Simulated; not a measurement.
# Hf2C2, r2SCAN0: a self-consistent calculation at fixed positions

Program: an electronic-structure code (development build), plane waves with its own PAW datasets. The cell is strained, with displaced atoms. It was generated, and needn't be a real material.

## Input

Lengths are in Å, energies in eV and positions fractional. Keys for the starting density, mixing and convergence are left out.

```yaml
crystal:
  lattice:
    - [-2.270849, 4.560858, 2.036563]
    - [2.27492, -0.109131, 2.258895]
    - [2.2149, 2.27701, -0.049111]
  atoms:
    - { symbol: Hf, position: [0.004768, 0.031476, 0.967239] }
    - { symbol: Hf, position: [0.53349, 0.510372, 0.005878] }
    - { symbol: C, position: [0.260443, 0.768639, 0.477681] }
    - { symbol: C, position: [0.758571, 0.233125, 0.500168] }
kpoints:
  mp_grid: { grid: [2, 4, 5], shift: [0, 0, 0] }
magnetization:
  spin_polarized: false
scf:
  occupations: { method: fermi_dirac, width: 0.0407 }
hamiltonian:
  pseudopotentials: { kind: paw }
  xc: r2scan0
basis:
  ecutwfc: 500
```

## Result

The hybrid ran on the mesh above. Its free energy and density were then corrected to a 4×6×7 mesh, by adding the change that an r2SCAN run showed between the two meshes.

- Free energy: -31963.8460 eV per cell, -7990.9615 eV per atom (its zero depends on the PAW datasets)
- Valence electrons: 60
- k-points at the start of the run: 22
- Spin: not polarised

Electrons near each atom are the smooth valence density's integral over a sphere (radii in Å: Hf 1.40, C 1.06). The spheres may overlap, only waves up to 11 Å⁻¹ are summed, and the values aren't ionic charges.

| Atom | Electrons |
|---|---|
| Hf 1 | 24.51 |
| Hf 2 | 24.54 |
| C 3 | 3.99 |
| C 4 | 4.20 |

Long-wave Fourier components of the smooth valence density, as its integral over the cell times exp(-iG·r), in electrons:

| h k l | d, Å | Re | Im |
|---|---|---|---|
| 1 0 0 | 5.085 | 0.44 | 3.95 |
| 1 0 1 | 2.789 | -0.06 | 6.95 |
| 0 1 0 | 2.770 | 0.23 | -2.21 |
| 1 -1 0 | 2.715 | 27.7 | 0.61 |
| 0 1 1 | 2.694 | -0.11 | 1.81 |
| 0 0 1 | 2.620 | 27.0 | 2.36 |
| 1 1 1 | 2.548 | 26.1 | -5.12 |
| 2 0 0 | 2.543 | 25.5 | -6.75 |
| 2 0 1 | 2.301 | 30.1 | -4.35 |
| 1 -1 -1 | 2.243 | 30.6 | -2.42 |
| 1 1 0 | 2.223 | 29.5 | -6.93 |
| 2 -1 0 | 2.140 | 0.39 | 6.38 |
| 1 0 -1 | 2.041 | 0.04 | -0.84 |
| 2 1 1 | 2.010 | 1.75 | 5.43 |

This state isn't known to be the ground state.
